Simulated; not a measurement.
# I6Cs2Ge2, PBE: a self-consistent calculation at fixed positions

Program: an electronic-structure code (development build), plane waves with its own PAW datasets. The cell is a slab in vacuum. It was generated, and needn't be a real material.

## Input

Lengths are in Å, energies in eV and positions fractional. Keys for the starting density, mixing and convergence are left out.

```yaml
crystal:
  lattice:
    - [6.071807, 0.0, 0.0]
    - [0.083256, -6.085258, 0.0]
    - [0.0, 0.0, 21.473531]
  atoms:
    - { symbol: I, position: [0.45276, 0.05149, 0.231562] }
    - { symbol: I, position: [0.520903, 0.044088, 0.500638] }
    - { symbol: I, position: [0.946096, 0.521326, 0.21102] }
    - { symbol: I, position: [0.984526, 0.551993, 0.496223] }
    - { symbol: I, position: [0.531768, 0.500447, 0.068414] }
    - { symbol: I, position: [0.534213, 0.572181, 0.352092] }
    - { symbol: Cs, position: [0.980363, 0.088354, 0.058645] }
    - { symbol: Cs, position: [0.034468, 0.0428, 0.354232] }
    - { symbol: Ge, position: [0.515651, 0.602722, 0.208201] }
    - { symbol: Ge, position: [0.49697, 0.640817, 0.498449] }
kpoints:
  mp_grid: { grid: [3, 3, 1], shift: [0.0, 0.0, 0.0] }
magnetization:
  spin_polarized: false
scf:
  occupations: { method: fermi_dirac }
  lower_state_search: "off"
hamiltonian:
  pseudopotentials: { kind: paw }
  xc: pbe
basis:
  ecutwfc: 420
```

## Result

- Free energy: -65016.3298 eV per cell, -6501.6330 eV per atom (its zero depends on the PAW datasets)
- Energy extrapolated to zero smearing: -65016.3298 eV per cell
- Valence electrons: 148
- k-points at the start of the run: 5
- Spin: not polarised

Electrons near each atom are the smooth valence density's integral over a sphere (radii in Å: I 1.40, Cs 1.40, Ge 1.40). The spheres may overlap, only waves up to 11 Å⁻¹ are summed, and the values aren't ionic charges.

| Atom | Electrons |
|---|---|
| I 1 | 15.08 |
| I 2 | 15.15 |
| I 3 | 15.11 |
| I 4 | 15.06 |
| I 5 | 15.09 |
| I 6 | 15.08 |
| Cs 7 | 6.66 |
| Cs 8 | 6.67 |
| Ge 9 | 12.51 |
| Ge 10 | 12.55 |

Long-wave Fourier components of the smooth valence density, as its integral over the cell times exp(-iG·r), in electrons:

| h k l | d, Å | Re | Im |
|---|---|---|---|
| 0 0 1 | 21.474 | -29.9 | -77.4 |
| 0 0 2 | 10.737 | 13.9 | -11.7 |
| 0 0 3 | 7.158 | -39.6 | 4.32 |
| 0 1 0 | 6.085 | -34.6 | 16.3 |
| 1 0 0 | 6.071 | -40.9 | 10.4 |
| 0 1 1 | 5.855 | 6.06 | 5.79 |
| 0 1 -1 | 5.855 | -8.38 | -34.2 |
| 1 0 1 | 5.842 | 12.6 | 22.5 |
| 1 0 -1 | 5.842 | 3.53 | -22.0 |
| 0 0 4 | 5.368 | 48.2 | -0.81 |
| 0 1 2 | 5.294 | -6.85 | 10.9 |
| 0 1 -2 | 5.294 | 0.23 | -5.33 |
| 1 0 2 | 5.285 | 0.31 | 5.94 |
| 1 0 -2 | 5.285 | -5.22 | 1.51 |

This state isn't known to be the ground state.
